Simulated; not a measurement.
# Se4CrNb2, a composed functional: a self-consistent calculation at fixed positions

Program: an electronic-structure code (development build), plane waves with its own PAW datasets. The cell is strained, with displaced atoms. It was generated, and needn't be a real material.

## Input

Lengths are in Å, energies in eV and positions fractional. Keys for the starting density, mixing and convergence are left out.

```yaml
crystal:
  lattice:
    - [0.066071, 3.432659, -0.08801]
    - [3.973612, -1.779821, 5.855802]
    - [2.878921, 0.196639, -5.676795]
  atoms:
    - { symbol: Se, position: [0.619919, 0.235881, 0.972498] }
    - { symbol: Se, position: [0.450511, 0.749265, 0.032382] }
    - { symbol: Cr, position: [0.975482, 0.954857, 0.951662] }
    - { symbol: Se, position: [0.871509, 0.808762, 0.570058] }
    - { symbol: Se, position: [0.049396, 0.18659, 0.422135] }
    - { symbol: Nb, position: [0.290751, 0.532282, 0.316722] }
    - { symbol: Nb, position: [0.729404, 0.441334, 0.645636] }
kpoints:
  mp_grid: { grid: [4, 2, 2], shift: [0, 0, 0] }
magnetization:
  spin_polarized: false
scf:
  occupations: { method: fermi_dirac }
hamiltonian:
  pseudopotentials: { kind: paw }
  xc:
    exchange: pbe
    correlation: pbe
    exx: { coeff: 0.421, omega: 0.252 }
basis:
  ecutwfc: 420
```

## Result

The hybrid ran on the mesh above. Its free energy and density were then corrected to a 5×3×3 mesh, by adding the change that a PBE run showed between the two meshes.

- Free energy: -34375.6876 eV per cell, -4910.8125 eV per atom (its zero depends on the PAW datasets)
- Valence electrons: 104
- k-points at the start of the run: 12
- Spin: not polarised

Electrons near each atom are the smooth valence density's integral over a sphere (radii in Å: Se 1.40, Cr 1.40, Nb 1.40). The spheres may overlap, only waves up to 11 Å⁻¹ are summed, and the values aren't ionic charges.

| Atom | Electrons |
|---|---|
| Se 1 | 15.14 |
| Se 2 | 15.25 |
| Cr 3 | 13.78 |
| Se 4 | 15.47 |
| Se 5 | 15.44 |
| Nb 6 | 11.24 |
| Nb 7 | 11.39 |

Long-wave Fourier components of the smooth valence density, as its integral over the cell times exp(-iG·r), in electrons:

| h k l | d, Å | Re | Im |
|---|---|---|---|
| 0 1 0 | 6.202 | 3.24 | 2.01 |
| 0 1 -1 | 5.726 | 15.8 | -0.70 |
| 0 0 1 | 5.585 | 3.47 | 1.38 |
| 0 2 -1 | 3.515 | 9.50 | 0.27 |
| 0 1 1 | 3.417 | 7.30 | 7.39 |
| 1 0 0 | 3.314 | 6.48 | 10.9 |
| 1 -1 0 | 3.293 | 14.5 | 6.54 |
| 0 1 -2 | 3.176 | -0.19 | -4.82 |
| 0 2 0 | 3.101 | -18.6 | 4.60 |
| 1 -1 1 | 3.099 | 4.03 | 1.09 |
| 1 0 -1 | 2.940 | -5.52 | -2.77 |
| 0 2 -2 | 2.863 | -42.7 | -1.67 |
| 0 0 2 | 2.792 | 33.4 | 3.79 |
| 1 -2 1 | 2.777 | 27.8 | -2.38 |

This state isn't known to be the ground state.
